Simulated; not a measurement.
# Sr4Ge8Cd8, r2SCAN: a self-consistent calculation at fixed positions

Program: an electronic-structure code (development build), plane waves with its own PAW datasets. The cell is a crystal's, with a point defect. It was generated, and needn't be a real material.

## Input

Lengths are in Å, energies in eV and positions fractional. Keys for the starting density, mixing and convergence are left out.

```yaml
crystal:
  lattice:
    - [2.551916, 2.1295, 5.643908]
    - [9.191653, 0.189659, 0.324004]
    - [2.233569, 7.009225, -5.762467]
  atoms:
    - { symbol: Sr, position: [0.940859, 0.018849, 0.981949] }
    - { symbol: Sr, position: [0.966395, 0.533802, 0.980986] }
    - { symbol: Sr, position: [0.51777, 0.246174, 0.520516] }
    - { symbol: Sr, position: [0.457053, 0.745277, 0.489791] }
    - { symbol: Ge, position: [0.048444, 0.168077, 0.272576] }
    - { symbol: Ge, position: [0.08089, 0.632392, 0.31296] }
    - { symbol: Ge, position: [0.620644, 0.400126, 0.823431] }
    - { symbol: Ge, position: [0.591103, 0.901274, 0.817022] }
    - { symbol: Ge, position: [0.438877, 0.107032, 0.193259] }
    - { symbol: Ge, position: [0.36973, 0.588978, 0.175563] }
    - { symbol: Cd, position: [0.873062, 0.374819, 0.696072] }
    - { symbol: Ge, position: [0.921175, 0.829028, 0.68164] }
    - { symbol: Cd, position: [0.112065, 0.09289, 0.638127] }
    - { symbol: Cd, position: [0.123049, 0.596867, 0.60261] }
    - { symbol: Cd, position: [0.587656, 0.31085, 0.139408] }
    - { symbol: Cd, position: [0.628245, 0.790275, 0.143932] }
    - { symbol: Ge, position: [0.388785, 0.152654, 0.885952] }
    - { symbol: Cd, position: [0.378264, 0.689991, 0.882155] }
    - { symbol: Cd, position: [0.871943, 0.464742, 0.374622] }
    - { symbol: Cd, position: [0.906239, 0.916606, 0.32843] }
kpoints:
  mp_grid: { grid: [3, 3, 2], shift: [0.0, 0.5, 0.5] }
magnetization:
  spin_polarized: false
scf:
  occupations: { method: methfessel_paxton, width: 0.2375 }
  lower_state_search: "off"
hamiltonian:
  pseudopotentials: { kind: paw }
  xc: r2scan
basis:
  ecutwfc: 500
```

## Result

- Free energy: -114790.8836 eV per cell, -5739.5442 eV per atom (its zero depends on the PAW datasets)
- Energy extrapolated to zero smearing: -114790.8797 eV per cell
- Valence electrons: 312
- k-points at the start of the run: 9
- Spin: not polarised

Electrons near each atom are the smooth valence density's integral over a sphere (radii in Å: Sr 1.40, Ge 1.40, Cd 1.40). The spheres may overlap, only waves up to 11 Å⁻¹ are summed, and the values aren't ionic charges.

| Atom | Electrons |
|---|---|
| Sr 1 | 8.05 |
| Sr 2 | 8.06 |
| Sr 3 | 8.00 |
| Sr 4 | 8.02 |
| Ge 5 | 12.87 |
| Ge 6 | 13.33 |
| Ge 7 | 13.27 |
| Ge 8 | 13.06 |
| Ge 9 | 13.02 |
| Ge 10 | 13.08 |
| Cd 11 | 19.15 |
| Ge 12 | 13.04 |
| Cd 13 | 18.79 |
| Cd 14 | 18.95 |
| Cd 15 | 19.00 |
| Cd 16 | 18.85 |
| Ge 17 | 12.87 |
| Cd 18 | 18.83 |
| Cd 19 | 18.85 |
| Cd 20 | 18.96 |

Long-wave Fourier components of the smooth valence density, as its integral over the cell times exp(-iG·r), in electrons:

| h k l | d, Å | Re | Im |
|---|---|---|---|
| 0 0 1 | 8.568 | 1.27 | -5.24 |
| 0 1 0 | 7.778 | -13.5 | 9.08 |
| 0 1 1 | 7.164 | 11.6 | -1.56 |
| 1 1 0 | 6.222 | 6.11 | 0.27 |
| 1 0 -1 | 5.614 | -80.0 | 0.57 |
| 1 0 0 | 5.585 | 9.69 | 14.0 |
| 1 1 -1 | 5.257 | -16.7 | -6.01 |
| 0 1 -1 | 4.949 | 5.95 | 0.54 |
| 1 1 1 | 4.838 | 23.8 | 5.34 |
| 0 1 2 | 4.486 | -22.8 | 5.31 |
| 1 2 0 | 4.357 | -50.6 | -2.09 |
| 0 0 2 | 4.284 | -55.1 | -10.4 |
| 0 2 1 | 4.138 | -31.9 | 1.74 |
| 1 0 -2 | 4.129 | -5.64 | -17.7 |

This state isn't known to be the ground state.
